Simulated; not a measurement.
# Bi2Ni3S2, PBE: a self-consistent calculation at fixed positions

Program: an electronic-structure code (development build), plane waves with its own PAW datasets. The cell is a known structure type with other elements put in, at an estimated volume. It was generated, and needn't be a real material.

## Input

Lengths are in Å, energies in eV and positions fractional. Keys for the starting density, mixing and convergence are left out.

```yaml
crystal:
  lattice:
    - [2.793447, -1.612795, -4.561675]
    - [0.0, 3.2256, -4.561675]
    - [2.793447, 1.612795, 4.561675]
  atoms:
    - { symbol: Bi, position: [0.0, 0.0, 0.0] }
    - { symbol: Bi, position: [0.5, 0.5, 0.5] }
    - { symbol: Ni, position: [0.5, 0.0, 0.5] }
    - { symbol: Ni, position: [0.0, 0.5, 0.5] }
    - { symbol: Ni, position: [0.0, 0.0, 0.5] }
    - { symbol: S, position: [0.285, 0.285, 0.855] }
    - { symbol: S, position: [0.715, 0.715, 0.145] }
kpoints:
  mp_grid: { grid: [4, 4, 4], shift: [0.0, 0.0, 0.0] }
magnetization:
  spin_polarized: false
scf:
  occupations: { method: cold, width: 0.1527 }
  lower_state_search: "off"
hamiltonian:
  pseudopotentials: { kind: paw }
  xc: pbe
basis:
  ecutwfc: 420
```

## Result

- Free energy: -44117.7633 eV per cell, -6302.5376 eV per atom (its zero depends on the PAW datasets)
- Energy extrapolated to zero smearing: -44117.7554 eV per cell
- Valence electrons: 96
- k-points at the start of the run: 13
- Spin: not polarised

Electrons near each atom are the smooth valence density's integral over a sphere (radii in Å: Bi 1.40, Ni 1.38, S 1.32). The spheres may overlap, only waves up to 11 Å⁻¹ are summed, and the values aren't ionic charges.

| Atom | Electrons |
|---|---|
| Bi 1 | 12.77 |
| Bi 2 | 12.79 |
| Ni 3 | 17.76 |
| Ni 4 | 17.76 |
| Ni 5 | 17.76 |
| S 6 | 5.37 |
| S 7 | 5.37 |

Long-wave Fourier components of the smooth valence density, as its integral over the cell times exp(-iG·r), in electrons:

| h k l | d, Å | Re | Im |
|---|---|---|---|
| 0 0 1 | 4.562 | -42.2 | 0.00 |
| 1 0 0 | 4.562 | 14.0 | 0.00 |
| 1 1 -1 | 4.562 | 14.0 | 0.00 |
| 0 1 0 | 4.562 | 14.0 | 0.00 |
| 1 1 0 | 3.950 | -1.86 | 0.00 |
| 0 1 -1 | 3.950 | -1.86 | 0.00 |
| 1 0 -1 | 3.950 | -1.86 | 0.00 |
| 0 1 1 | 2.793 | 4.22 | 0.00 |
| 1 0 1 | 2.793 | 4.22 | 0.00 |
| 1 1 -2 | 2.793 | 4.22 | 0.00 |
| 1 -1 0 | 2.793 | 5.81 | 0.00 |
| 2 1 -1 | 2.793 | 5.81 | 0.00 |
| 1 2 -1 | 2.793 | 5.81 | 0.00 |
| 0 1 -2 | 2.382 | 8.99 | 0.00 |

This state isn't known to be the ground state.
